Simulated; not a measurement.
# Ta4Te4Se4Ga, a composed functional: a self-consistent calculation at fixed positions

Program: an electronic-structure code (development build), plane waves with its own PAW datasets. The cell matches entry 4000751 of the Crystallography Open Database, at 1.045 times its volume per atom.

## Input

Lengths are in Å, energies in eV and positions fractional. Keys for the starting density, mixing and convergence are left out.

```yaml
crystal:
  lattice:
    - [0.0, 5.501785, 5.501785]
    - [5.501785, 0.0, 5.501785]
    - [5.501785, 5.501785, 0.0]
  atoms:
    - { symbol: Ta, position: [0.5985, 0.5985, 0.5985] }
    - { symbol: Ta, position: [0.2045, 0.5985, 0.5985] }
    - { symbol: Ta, position: [0.5985, 0.5985, 0.2045] }
    - { symbol: Ta, position: [0.5985, 0.2045, 0.5985] }
    - { symbol: Te, position: [0.86367, 0.86367, 0.86367] }
    - { symbol: Te, position: [0.40899, 0.86367, 0.86367] }
    - { symbol: Te, position: [0.86367, 0.86367, 0.40899] }
    - { symbol: Te, position: [0.86367, 0.40899, 0.86367] }
    - { symbol: Se, position: [0.36673, 0.36673, 0.36673] }
    - { symbol: Se, position: [0.89981, 0.36673, 0.36673] }
    - { symbol: Se, position: [0.36673, 0.36673, 0.89981] }
    - { symbol: Se, position: [0.36673, 0.89981, 0.36673] }
    - { symbol: Ga, position: [0.0, 0.0, 0.0] }
kpoints:
  mp_grid: { grid: [3, 3, 3], shift: [0.0, 0.0, 0.0] }
magnetization:
  spin_polarized: false
scf:
  occupations: { method: gaussian, width: 0.2051 }
  lower_state_search: "off"
hamiltonian:
  pseudopotentials: { kind: paw }
  xc: { exchange: r2scan, correlation: pbesol }
basis:
  ecutwfc: 500
```

## Result

- Free energy: -93584.4535 eV per cell, -7198.8041 eV per atom (its zero depends on the PAW datasets)
- Energy extrapolated to zero smearing: -93584.3646 eV per cell
- Valence electrons: 193
- k-points at the start of the run: 4
- Spin: not polarised

Electrons near each atom are the smooth valence density's integral over a sphere (radii in Å: Ta 1.40, Te 1.40, Se 1.40, Ga 1.40). The spheres may overlap, only waves up to 11 Å⁻¹ are summed, and the values aren't ionic charges.

| Atom | Electrons |
|---|---|
| Ta 1 | 11.10 |
| Ta 2 | 11.10 |
| Ta 3 | 11.10 |
| Ta 4 | 11.10 |
| Te 5 | 14.23 |
| Te 6 | 14.23 |
| Te 7 | 14.23 |
| Te 8 | 14.23 |
| Se 9 | 15.18 |
| Se 10 | 15.18 |
| Se 11 | 15.18 |
| Se 12 | 15.18 |
| Ga 13 | 12.08 |

Long-wave Fourier components of the smooth valence density, as its integral over the cell times exp(-iG·r), in electrons:

| h k l | d, Å | Re | Im |
|---|---|---|---|
| 0 0 1 | 6.353 | -13.6 | 8.68 |
| 0 1 0 | 6.353 | -13.6 | 8.68 |
| 1 0 0 | 6.353 | -13.6 | 8.68 |
| 1 1 1 | 6.353 | -13.6 | -8.68 |
| 0 1 1 | 5.502 | 11.5 | 0.00 |
| 1 0 1 | 5.502 | 11.5 | 0.00 |
| 1 1 0 | 5.502 | 11.5 | 0.00 |
| 0 1 -1 | 3.890 | 15.2 | 0.00 |
| 1 0 -1 | 3.890 | 15.2 | 0.00 |
| 1 1 2 | 3.890 | 15.2 | 0.00 |
| 1 2 1 | 3.890 | 15.2 | 0.00 |
| 1 -1 0 | 3.890 | 15.2 | 0.00 |
| 2 1 1 | 3.890 | 15.2 | 0.00 |
| 0 1 2 | 3.318 | 16.9 | 6.98 |

This state isn't known to be the ground state.
